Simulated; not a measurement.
# NiSbO4, PBEsol with spin-orbit coupling: a self-consistent calculation at fixed positions

Program: an electronic-structure code (development build), plane waves with its own PAW datasets. The cell is a known structure type with other elements put in, then strained and with its atoms displaced. It was generated, and needn't be a real material.

## Input

Lengths are in Å, energies in eV and positions fractional. Keys for the starting density, mixing and convergence are left out.

```yaml
crystal:
  lattice:
    - [-2.489581, 2.47363, 3.387784]
    - [2.484682, -2.564474, 3.451208]
    - [2.520032, 2.594926, -3.454823]
  atoms:
    - { symbol: Ni, position: [0.001238, 0.016192, 0.041056], spin: 2, spin_axis: [0.5038, 0.51878, -0.69069] }
    - { symbol: Sb, position: [0.266397, 0.758449, 0.507689] }
    - { symbol: O, position: [0.43056, 0.362912, 0.543841] }
    - { symbol: O, position: [0.626892, 0.151757, 0.031486] }
    - { symbol: O, position: [0.825685, 0.864521, 0.484352] }
    - { symbol: O, position: [0.11571, 0.61844, 0.96891] }
kpoints:
  mp_grid: { grid: [5, 5, 5], shift: [0.0, 0.0, 0.5] }
magnetization:
  noncollinear: true
  spin_orbit: true
scf:
  occupations: { method: gaussian, width: 0.1158 }
hamiltonian:
  pseudopotentials: { kind: paw_fr }
  xc: pbesol
basis:
  ecutwfc: 420
```

## Result

- Free energy: -14450.0724 eV per cell, -2408.3454 eV per atom (its zero depends on the PAW datasets)
- Energy extrapolated to zero smearing: -14450.0684 eV per cell
- Valence electrons: 57
- k-points at the start of the run: 125
- Spin: spinor wavefunctions
- Total spin moment of the cell: about (-0.8, 2.7, 1.1) μB

Electrons near each atom are the smooth valence density's integral over a sphere (radii in Å: Ni 1.38, Sb 1.40, O 0.95). The spheres may overlap, only waves up to 11 Å⁻¹ are summed, and the values aren't ionic charges. The spin moments are the program's own, under a smooth weight round each atom that overlaps its neighbours', so an atom can show some of a neighbour's spin and they needn't add up to the total.

| Atom | Electrons | Spin moment (x, y, z), μB |
|---|---|---|
| Ni 1 | 17.55 | -0.45, 1.47, 0.60 |
| Sb 2 | 13.01 | 0.00, 0.00, 0.00 |
| O 3 | 5.39 | -0.11, 0.36, 0.15 |
| O 4 | 5.49 | -0.08, 0.28, 0.11 |
| O 5 | 5.38 | -0.09, 0.31, 0.12 |
| O 6 | 5.43 | -0.11, 0.35, 0.14 |

Long-wave Fourier components of the smooth valence density, as its integral over the cell times exp(-iG·r), in electrons:

| h k l | d, Å | Re | Im |
|---|---|---|---|
| 0 1 -1 | 4.123 | 13.9 | -6.51 |
| 1 0 -1 | 4.041 | 15.0 | 12.0 |
| 0 1 0 | 4.036 | 14.7 | 8.23 |
| 1 0 0 | 4.020 | 11.8 | -7.89 |
| 0 0 1 | 3.582 | 4.17 | -2.38 |
| 1 -1 0 | 3.539 | 4.06 | 0.18 |
| 1 1 -1 | 3.419 | 6.11 | 3.28 |
| 1 -1 1 | 2.534 | 5.40 | -2.20 |
| 1 -1 -1 | 2.502 | 4.11 | 3.55 |
| 1 1 -2 | 2.498 | 17.3 | 19.1 |
| 0 2 -1 | 2.481 | 20.3 | -14.4 |
| 1 1 0 | 2.449 | 19.2 | 12.0 |
| 2 0 -1 | 2.438 | 19.7 | -12.2 |
| 0 1 -2 | 2.171 | 13.2 | 11.0 |

This state isn't known to be the ground state.
